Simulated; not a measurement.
# TaFO4, r2SCAN: a self-consistent calculation at fixed positions

Program: an electronic-structure code (development build), plane waves with its own PAW datasets. The cell is a known structure type with other elements put in, at an estimated volume. It was generated, and needn't be a real material.

## Input

Lengths are in Å, energies in eV and positions fractional. Keys for the starting density, mixing and convergence are left out.

```yaml
crystal:
  lattice:
    - [-2.371815, 2.371815, 3.214052]
    - [2.371815, -2.371815, 3.214052]
    - [2.371815, 2.371815, -3.214052]
  atoms:
    - { symbol: Ta, position: [0.0, 0.0, 0.0] }
    - { symbol: F, position: [0.25, 0.75, 0.5] }
    - { symbol: O, position: [0.389, 0.35, 0.503] }
    - { symbol: O, position: [0.65, 0.153, 0.039] }
    - { symbol: O, position: [0.847, 0.886, 0.497] }
    - { symbol: O, position: [0.114, 0.611, 0.961] }
kpoints:
  mp_grid: { grid: [5, 5, 5], shift: [0.0, 0.0, 0.0] }
magnetization:
  spin_polarized: false
scf:
  occupations: { method: fermi_dirac }
  lower_state_search: "off"
hamiltonian:
  pseudopotentials: { kind: paw }
  xc: r2scan
basis:
  ecutwfc: 500
```

## Result

- Free energy: -13018.2565 eV per cell, -2169.7094 eV per atom (its zero depends on the PAW datasets)
- Energy extrapolated to zero smearing: -13018.1740 eV per cell
- Valence electrons: 44
- k-points at the start of the run: 21
- Spin: not polarised

Electrons near each atom are the smooth valence density's integral over a sphere (radii in Å: Ta 1.40, F 0.96, O 0.95). The spheres may overlap, only waves up to 11 Å⁻¹ are summed, and the values aren't ionic charges.

| Atom | Electrons |
|---|---|
| Ta 1 | 12.31 |
| F 2 | 6.47 |
| O 3 | 5.53 |
| O 4 | 5.53 |
| O 5 | 5.53 |
| O 6 | 5.53 |

Long-wave Fourier components of the smooth valence density, as its integral over the cell times exp(-iG·r), in electrons:

| h k l | d, Å | Re | Im |
|---|---|---|---|
| 0 1 0 | 3.817 | 7.84 | 4.18 |
| 0 1 -1 | 3.817 | 7.84 | -4.18 |
| 1 0 0 | 3.817 | 7.84 | -4.18 |
| 1 0 -1 | 3.817 | 7.84 | 4.18 |
| 0 0 1 | 3.354 | 1.38 | 0.00 |
| 1 -1 0 | 3.354 | 1.38 | 0.00 |
| 1 1 -1 | 3.214 | 3.20 | 0.00 |
| 1 -1 1 | 2.372 | -4.79 | 0.00 |
| 1 -1 -1 | 2.372 | -4.79 | 0.00 |
| 0 2 -1 | 2.321 | 9.20 | -13.9 |
| 1 1 0 | 2.321 | 9.20 | 13.9 |
| 1 1 -2 | 2.321 | 9.20 | 13.9 |
| 2 0 -1 | 2.321 | 9.20 | -13.9 |
| 0 1 1 | 2.014 | 1.53 | -4.97 |

This state isn't known to be the ground state.
